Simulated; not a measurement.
# PRh2, a composed functional: a self-consistent calculation at fixed positions

Program: an electronic-structure code (development build), plane waves with its own PAW datasets. The cell matches entry 1539071 of the Crystallography Open Database, at 1.014 times its volume per atom.

## Input

Lengths are in Å, energies in eV and positions fractional. Keys for the starting density, mixing and convergence are left out.

```yaml
crystal:
  lattice:
    - [0.0, 2.762192, 2.762192]
    - [2.762192, 0.0, 2.762192]
    - [2.762192, 2.762192, 0.0]
  atoms:
    - { symbol: P, position: [0.0, 0.0, 0.0] }
    - { symbol: Rh, position: [0.25, 0.25, 0.25] }
    - { symbol: Rh, position: [0.75, 0.75, 0.75] }
kpoints:
  mp_grid: { grid: [6, 6, 6], shift: [0.0, 0.0, 0.0] }
magnetization:
  spin_polarized: false
scf:
  occupations: { method: fermi_dirac }
  lower_state_search: "off"
hamiltonian:
  pseudopotentials: { kind: paw }
  xc: { exchange: r2scan, correlation: pbesol }
basis:
  ecutwfc: 500
```

## Result

- Free energy: -13610.4334 eV per cell, -4536.8111 eV per atom (its zero depends on the PAW datasets)
- Energy extrapolated to zero smearing: -13610.4162 eV per cell
- Valence electrons: 39
- k-points at the start of the run: 16
- Spin: not polarised

Electrons near each atom are the smooth valence density's integral over a sphere (radii in Å: P 1.39, Rh 1.40). The spheres may overlap, only waves up to 11 Å⁻¹ are summed, and the values aren't ionic charges.

| Atom | Electrons |
|---|---|
| P 1 | 5.46 |
| Rh 2 | 16.62 |
| Rh 3 | 16.62 |

Long-wave Fourier components of the smooth valence density, as its integral over the cell times exp(-iG·r), in electrons:

| h k l | d, Å | Re | Im |
|---|---|---|---|
| 0 0 1 | 3.189 | 1.97 | 0.00 |
| 0 1 0 | 3.189 | 1.97 | 0.00 |
| 1 0 0 | 3.189 | 1.97 | 0.00 |
| 1 1 1 | 3.189 | 1.97 | 0.00 |
| 0 1 1 | 2.762 | -18.5 | 0.00 |
| 1 0 1 | 2.762 | -18.5 | 0.00 |
| 1 1 0 | 2.762 | -18.5 | 0.00 |
| 0 1 -1 | 1.953 | 13.1 | 0.00 |
| 1 0 -1 | 1.953 | 13.1 | 0.00 |
| 1 1 2 | 1.953 | 13.1 | 0.00 |
| 1 2 1 | 1.953 | 13.1 | 0.00 |
| 1 -1 0 | 1.953 | 13.1 | 0.00 |
| 2 1 1 | 1.953 | 13.1 | 0.00 |
| 0 1 2 | 1.666 | -0.19 | 0.00 |

This state isn't known to be the ground state.
